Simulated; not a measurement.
# W4Hf2, HSE06: a self-consistent calculation at fixed positions

Program: an electronic-structure code (development build), plane waves with its own PAW datasets. The cell matches entry 1537908 of the Crystallography Open Database, at 1.037 times its volume per atom.

## Input

Lengths are in Å, energies in eV and positions fractional. Keys for the starting density, mixing and convergence are left out.

```yaml
crystal:
  lattice:
    - [0.0, 3.841752, 3.841752]
    - [3.841752, 0.0, 3.841752]
    - [3.841752, 3.841752, 0.0]
  atoms:
    - { symbol: W, position: [0.625, 0.625, 0.625], spin: 1.0 }
    - { symbol: W, position: [0.125, 0.625, 0.625], spin: 1.0 }
    - { symbol: W, position: [0.625, 0.625, 0.125], spin: 1.0 }
    - { symbol: W, position: [0.625, 0.125, 0.625], spin: 1.0 }
    - { symbol: Hf, position: [0.0, 0.0, 0.0] }
    - { symbol: Hf, position: [0.25, 0.25, 0.25] }
kpoints:
  mp_grid: { grid: [2, 2, 2], shift: [0, 0, 0] }
magnetization:
  spin_polarized: true
scf:
  occupations: { method: fermi_dirac }
hamiltonian:
  pseudopotentials: { kind: paw }
  xc: hse06
basis:
  ecutwfc: 420
```

## Result

The hybrid ran on the mesh above. Its free energy and density were then corrected to a 4×4×4 mesh, by adding the change that a PBE run showed between the two meshes.

- Free energy: -72987.1383 eV per cell, -12164.5230 eV per atom (its zero depends on the PAW datasets)
- Valence electrons: 108
- k-points at the start of the run: 3
- Spin: collinear
- Total spin moment of the cell: about 0.5 μB

Electrons near each atom are the smooth valence density's integral over a sphere (radii in Å: W 1.40, Hf 1.40). The spheres may overlap, only waves up to 11 Å⁻¹ are summed, and the values aren't ionic charges. The spin moments are the program's own, from other spheres that don't overlap.

| Atom | Electrons | Spin moment, μB |
|---|---|---|
| W 1 | 12.57 | 0.12 |
| W 2 | 12.57 | 0.12 |
| W 3 | 12.57 | 0.12 |
| W 4 | 12.57 | 0.12 |
| Hf 5 | 23.80 | -0.04 |
| Hf 6 | 23.80 | -0.04 |

Long-wave Fourier components of the smooth valence density, as its integral over the cell times exp(-iG·r), in electrons:

| h k l | d, Å | Re | Im |
|---|---|---|---|
| 0 1 0 | 4.436 | 6.69 | -6.69 |
| 1 0 0 | 4.436 | 6.69 | -6.69 |
| 1 1 1 | 4.436 | 6.69 | 6.69 |
| 0 0 1 | 4.436 | 6.69 | -6.69 |
| 1 1 2 | 2.716 | 32.3 | 0.00 |
| 1 2 1 | 2.716 | 32.3 | 0.00 |
| 1 -1 0 | 2.716 | 32.3 | 0.00 |
| 2 1 1 | 2.716 | 32.3 | 0.00 |
| 0 1 -1 | 2.716 | 32.3 | 0.00 |
| 1 0 -1 | 2.716 | 32.3 | 0.00 |
| 0 1 2 | 2.317 | 21.2 | 21.2 |
| 0 2 1 | 2.317 | 21.2 | 21.2 |
| 1 0 2 | 2.317 | 21.2 | 21.2 |
| 1 2 0 | 2.317 | 21.2 | 21.2 |

This state isn't known to be the ground state.
